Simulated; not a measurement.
# C2Cs2PtNi, a composed functional: a self-consistent calculation at fixed positions

Program: an electronic-structure code (development build), plane waves with its own PAW datasets. The cell is a crystal's, with a point defect. It was generated, and needn't be a real material.

## Input

Lengths are in Å, energies in eV and positions fractional. Keys for the starting density, mixing and convergence are left out.

```yaml
crystal:
  lattice:
    - [5.895758, -0.104174, 0.077262]
    - [-3.038097, 5.121022, -0.064321]
    - [0.071763, -0.027553, 5.431353]
  atoms:
    - { symbol: C, position: [0.004297, 0.006906, 0.376127] }
    - { symbol: C, position: [0.995184, 0.997297, 0.620344] }
    - { symbol: Cs, position: [0.344622, 0.68256, 0.26971] }
    - { symbol: Cs, position: [0.659188, 0.329655, 0.727703] }
    - { symbol: Pt, position: [0.000254, 0.998563, 0.993479] }
    - { symbol: Ni, position: [0.79058, 0.581799, 0.231672] }
kpoints:
  mp_grid: { grid: [4, 4, 4], shift: [0.0, 0.0, 0.0] }
magnetization:
  spin_polarized: false
scf:
  occupations: { method: fermi_dirac }
  lower_state_search: "off"
hamiltonian:
  pseudopotentials: { kind: paw }
  xc: { exchange: r2scan, correlation: pbe }
basis:
  ecutwfc: 500
```

## Result

- Free energy: -30250.7405 eV per cell, -5041.7901 eV per atom (its zero depends on the PAW datasets)
- Energy extrapolated to zero smearing: -30250.6933 eV per cell
- Valence electrons: 62
- k-points at the start of the run: 36
- Spin: not polarised

Electrons near each atom are the smooth valence density's integral over a sphere (radii in Å: C 1.06, Cs 1.40, Pt 1.40, Ni 1.38). The spheres may overlap, only waves up to 11 Å⁻¹ are summed, and the values aren't ionic charges.

| Atom | Electrons |
|---|---|
| C 1 | 4.13 |
| C 2 | 4.11 |
| Cs 3 | 6.72 |
| Cs 4 | 6.71 |
| Pt 5 | 17.16 |
| Ni 6 | 17.42 |

Long-wave Fourier components of the smooth valence density, as its integral over the cell times exp(-iG·r), in electrons:

| h k l | d, Å | Re | Im |
|---|---|---|---|
| 0 0 1 | 5.430 | 10.7 | -15.8 |
| 1 -1 0 | 5.173 | 20.2 | -16.0 |
| 0 1 0 | 5.066 | 2.44 | 8.21 |
| 1 0 0 | 5.017 | 19.4 | 15.8 |
| 1 -1 1 | 3.798 | 3.06 | -4.93 |
| 0 1 -1 | 3.722 | -6.96 | -12.1 |
| 1 0 1 | 3.717 | 17.0 | -1.54 |
| 1 -1 -1 | 3.695 | 16.8 | 1.27 |
| 0 1 1 | 3.687 | 22.4 | 14.2 |
| 1 0 -1 | 3.653 | 2.53 | 4.72 |
| 1 -2 0 | 2.976 | 11.5 | 10.1 |
| 2 -1 0 | 2.946 | 34.1 | 0.07 |
| 1 1 0 | 2.887 | 10.8 | -9.92 |
| 0 0 2 | 2.715 | -7.11 | -2.23 |

This state isn't known to be the ground state.
